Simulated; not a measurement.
# CuBr2HgF2, r2SCAN +U: a self-consistent calculation at fixed positions

Program: an electronic-structure code (development build), plane waves with its own PAW datasets. The cell is a stack of two films. It was generated, and needn't be a real material.

## Input

Lengths are in Å, energies in eV and positions fractional. Keys for the starting density, mixing and convergence are left out.

```yaml
crystal:
  lattice:
    - [4.929784, 0.111938, 0.141962]
    - [-0.756508, 3.40462, 0.056363]
    - [0.230322, 0.187681, 8.064799]
  atoms:
    - { symbol: Cu, position: [0.199644, 0.893069, 0.258796] }
    - { symbol: Br, position: [0.973738, 0.239249, 0.126882] }
    - { symbol: Br, position: [0.43571, 0.48587, 0.377591] }
    - { symbol: Hg, position: [0.30016, 0.97018, 0.882952] }
    - { symbol: F, position: [0.68258, 0.599355, 0.669571] }
    - { symbol: F, position: [0.177082, 0.561613, 0.710723] }
kpoints:
  mp_grid: { grid: [4, 5, 3], shift: [0.0, 0.0, 0.0] }
magnetization:
  spin_polarized: true
scf:
  occupations: { method: fermi_dirac, width: 0.0444 }
hamiltonian:
  pseudopotentials: { kind: paw }
  xc: r2scan
  hubbard:
    projectors: all-electron-ortho-atomic
    sites: [{ species: Cu, l: d, u: 6.02, j: 0.91 }]
basis:
  ecutwfc: 500
```

## Result

- Free energy: -27659.8486 eV per cell, -4609.9748 eV per atom (its zero depends on the PAW datasets)
- Energy extrapolated to zero smearing: -27659.8445 eV per cell
- Valence electrons: 67
- k-points at the start of the run: 31
- Spin: collinear
- Total spin moment of the cell: about 1.0 μB

Electrons near each atom are the smooth valence density's integral over a sphere (radii in Å: Cu 1.40, Br 1.40, Hg 1.40, F 0.96). The spheres may overlap, only waves up to 11 Å⁻¹ are summed, and the values aren't ionic charges. The spin moments are the program's own, from other spheres that don't overlap.

| Atom | Electrons | Spin moment, μB |
|---|---|---|
| Cu 1 | 18.96 | 0.18 |
| Br 2 | 6.30 | 0.06 |
| Br 3 | 6.12 | 0.21 |
| Hg 4 | 18.36 | 0.00 |
| F 5 | 6.50 | 0.38 |
| F 6 | 6.63 | 0.03 |

Eigenvalues of the Hubbard occupation matrices (spin up; spin down):

- Cu 1 3d: 0.97 0.99 0.99 0.99 1.00; 0.84 0.98 0.99 0.99 1.00

Long-wave Fourier components of the smooth valence density, as its integral over the cell times exp(-iG·r), in electrons:

| h k l | d, Å | Re | Im |
|---|---|---|---|
| 0 0 1 | 8.049 | 7.44 | -1.75 |
| 1 0 0 | 4.829 | 0.78 | -32.5 |
| 1 0 1 | 4.266 | -3.32 | -17.8 |
| 1 0 -1 | 4.026 | 8.63 | -1.60 |
| 0 0 2 | 4.024 | -23.3 | 8.42 |
| 0 1 0 | 3.418 | 12.1 | 13.9 |
| 0 1 1 | 3.198 | 15.1 | -12.9 |
| 1 0 2 | 3.196 | 11.6 | 5.70 |
| 0 1 -1 | 3.097 | 14.0 | 7.47 |
| 1 -1 0 | 3.091 | -8.05 | -20.1 |
| 1 0 -2 | 2.997 | -22.6 | 22.1 |
| 1 -1 1 | 2.887 | -12.2 | -5.83 |
| 1 -1 -1 | 2.884 | -2.23 | -5.10 |
| 0 0 3 | 2.683 | 4.05 | 15.6 |

This state isn't known to be the ground state.
